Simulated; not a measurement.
# PdCs2I6, PBE: a self-consistent calculation at fixed positions

Program: an electronic-structure code (development build), plane waves with its own PAW datasets. The cell matches entry 4300058 of the Crystallography Open Database, at 0.997 times its volume per atom.

## Input

Lengths are in Å, energies in eV and positions fractional. Keys for the starting density, mixing and convergence are left out.

```yaml
crystal:
  lattice:
    - [-4.489194, 4.489194, 4.615572]
    - [4.489194, -4.489194, 4.615572]
    - [4.489194, 4.489194, -4.615572]
  atoms:
    - { symbol: Pd, position: [0.0, 0.0, 0.0] }
    - { symbol: Cs, position: [0.75, 0.25, 0.5] }
    - { symbol: Cs, position: [0.25, 0.75, 0.5] }
    - { symbol: I, position: [0.79379, 0.79379, 0.58758] }
    - { symbol: I, position: [0.79379, 0.20621, 0.0] }
    - { symbol: I, position: [0.20621, 0.20621, 0.41242] }
    - { symbol: I, position: [0.20621, 0.79379, 0.0] }
    - { symbol: I, position: [0.65006, 0.65006, 0.0] }
    - { symbol: I, position: [0.34994, 0.34994, 0.0] }
kpoints:
  mp_grid: { grid: [3, 3, 3], shift: [0.5, 0.5, 0.5] }
magnetization:
  spin_polarized: false
scf:
  occupations: { method: fermi_dirac }
  lower_state_search: "off"
hamiltonian:
  pseudopotentials: { kind: paw }
  xc: pbe
basis:
  ecutwfc: 420
```

## Result

- Free energy: -63398.8863 eV per cell, -7044.3207 eV per atom (its zero depends on the PAW datasets)
- Energy extrapolated to zero smearing: -63398.8816 eV per cell
- Valence electrons: 138
- k-points at the start of the run: 6
- Spin: not polarised

Electrons near each atom are the smooth valence density's integral over a sphere (radii in Å: Pd 1.40, Cs 1.40, I 1.40). The spheres may overlap, only waves up to 11 Å⁻¹ are summed, and the values aren't ionic charges.

| Atom | Electrons |
|---|---|
| Pd 1 | 17.30 |
| Cs 2 | 6.69 |
| Cs 3 | 6.69 |
| I 4 | 15.11 |
| I 5 | 15.11 |
| I 6 | 15.11 |
| I 7 | 15.11 |
| I 8 | 15.02 |
| I 9 | 15.02 |

Long-wave Fourier components of the smooth valence density, as its integral over the cell times exp(-iG·r), in electrons:

| h k l | d, Å | Re | Im |
|---|---|---|---|
| 0 1 0 | 6.436 | 14.9 | 0.00 |
| 0 1 -1 | 6.436 | 14.9 | 0.00 |
| 1 0 0 | 6.436 | 14.9 | 0.00 |
| 1 0 -1 | 6.436 | 14.9 | 0.00 |
| 0 0 1 | 6.349 | 36.8 | 0.00 |
| 1 -1 0 | 6.349 | 36.8 | 0.00 |
| 1 1 -1 | 4.616 | 49.0 | 0.00 |
| 1 -1 1 | 4.489 | 6.12 | 0.00 |
| 1 -1 -1 | 4.489 | 6.12 | 0.00 |
| 0 2 -1 | 3.733 | 18.0 | 0.00 |
| 1 1 0 | 3.733 | 18.0 | 0.00 |
| 1 1 -2 | 3.733 | 18.0 | 0.00 |
| 2 0 -1 | 3.733 | 18.0 | 0.00 |
| 0 1 1 | 3.682 | -11.5 | 0.00 |

This state isn't known to be the ground state.
